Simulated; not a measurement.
# Fe4B4Tm2, PBE +U: a self-consistent calculation at fixed positions

Program: an electronic-structure code (development build), plane waves with its own PAW datasets. The cell is strained, with displaced atoms. It was generated, and needn't be a real material.

## Input

Lengths are in Å, energies in eV and positions fractional. Keys for the starting density, mixing and convergence are left out.

```yaml
crystal:
  lattice:
    - [-0.004866, 7.021339, -0.064794]
    - [3.520588, -0.002433, 0.003486]
    - [1.754435, 1.797268, -4.669577]
  atoms:
    - { symbol: Fe, position: [0.39978, 0.267798, 0.469052], spin: 4.0 }
    - { symbol: Fe, position: [0.872343, 0.263721, 0.501955], spin: 4.0 }
    - { symbol: Fe, position: [0.135998, 0.753334, 0.504573], spin: 4.0 }
    - { symbol: Fe, position: [0.628227, 0.755827, 0.512878], spin: 4.0 }
    - { symbol: B, position: [0.196859, 0.362991, 0.257454], spin: 0.0 }
    - { symbol: B, position: [0.691216, 0.363668, 0.252227], spin: 0.0 }
    - { symbol: B, position: [0.315318, 0.616208, 0.76893], spin: 0.0 }
    - { symbol: B, position: [0.815548, 0.633338, 0.738342], spin: 0.0 }
    - { symbol: Tm, position: [0.000624, 0.043694, 0.983307], spin: 2.0 }
    - { symbol: Tm, position: [0.503501, 0.005764, 0.981269], spin: 2.0 }
kpoints:
  mp_grid: { grid: [3, 6, 4], shift: [0.5, 0.0, 0.0] }
magnetization:
  spin_polarized: true
scf:
  occupations: { method: fermi_dirac }
hamiltonian:
  pseudopotentials: { kind: paw }
  xc: pbe
  hubbard:
    projectors: all-electron-ortho-atomic
    sites: [{ species: Tm, l: f, u: 2.95, j: 0.72 }]
basis:
  ecutwfc: 420
```

## Result

- Free energy: -44371.2731 eV per cell, -4437.1273 eV per atom (its zero depends on the PAW datasets)
- Energy extrapolated to zero smearing: -44371.1175 eV per cell
- Valence electrons: 122
- k-points at the start of the run: 38
- Spin: collinear
- Total spin moment of the cell: about 8.2 μB

Electrons near each atom are the smooth valence density's integral over a sphere (radii in Å: Fe 1.40, B 1.15, Tm 1.40). The spheres may overlap, only waves up to 11 Å⁻¹ are summed, and the values aren't ionic charges. The spin moments are the program's own, from other spheres that don't overlap.

| Atom | Electrons | Spin moment, μB |
|---|---|---|
| Fe 1 | 16.41 | 1.17 |
| Fe 2 | 16.39 | 1.19 |
| Fe 3 | 16.30 | 1.21 |
| Fe 4 | 16.49 | 1.14 |
| B 5 | 2.94 | -0.08 |
| B 6 | 3.05 | -0.07 |
| B 7 | 2.86 | -0.08 |
| B 8 | 3.03 | -0.07 |
| Tm 9 | 20.95 | 1.73 |
| Tm 10 | 21.00 | 1.76 |

Long-wave Fourier components of the smooth valence density, as its integral over the cell times exp(-iG·r), in electrons:

| h k l | d, Å | Re | Im |
|---|---|---|---|
| 1 0 0 | 6.529 | -2.29 | 1.78 |
| 1 0 1 | 4.693 | -0.63 | 0.16 |
| 0 0 1 | 4.654 | -16.8 | 3.26 |
| 2 0 1 | 3.305 | 30.9 | 3.06 |
| 0 1 0 | 3.295 | 26.3 | -5.16 |
| 0 1 1 | 3.291 | 26.2 | -1.52 |
| 1 0 -1 | 3.265 | 3.46 | -2.62 |
| 2 0 0 | 3.265 | 29.5 | -1.03 |
| 1 -1 0 | 3.110 | -2.09 | 3.37 |
| 1 1 1 | 3.105 | 0.23 | -3.85 |
| 1 1 0 | 2.798 | 1.44 | -2.11 |
| 1 -1 -1 | 2.797 | 3.71 | 5.84 |
| 1 0 2 | 2.503 | 2.87 | -1.45 |
| 2 -1 0 | 2.487 | -9.09 | 5.17 |

This state isn't known to be the ground state. An open f shell has many self-consistent states, and a run often ends in a higher one.
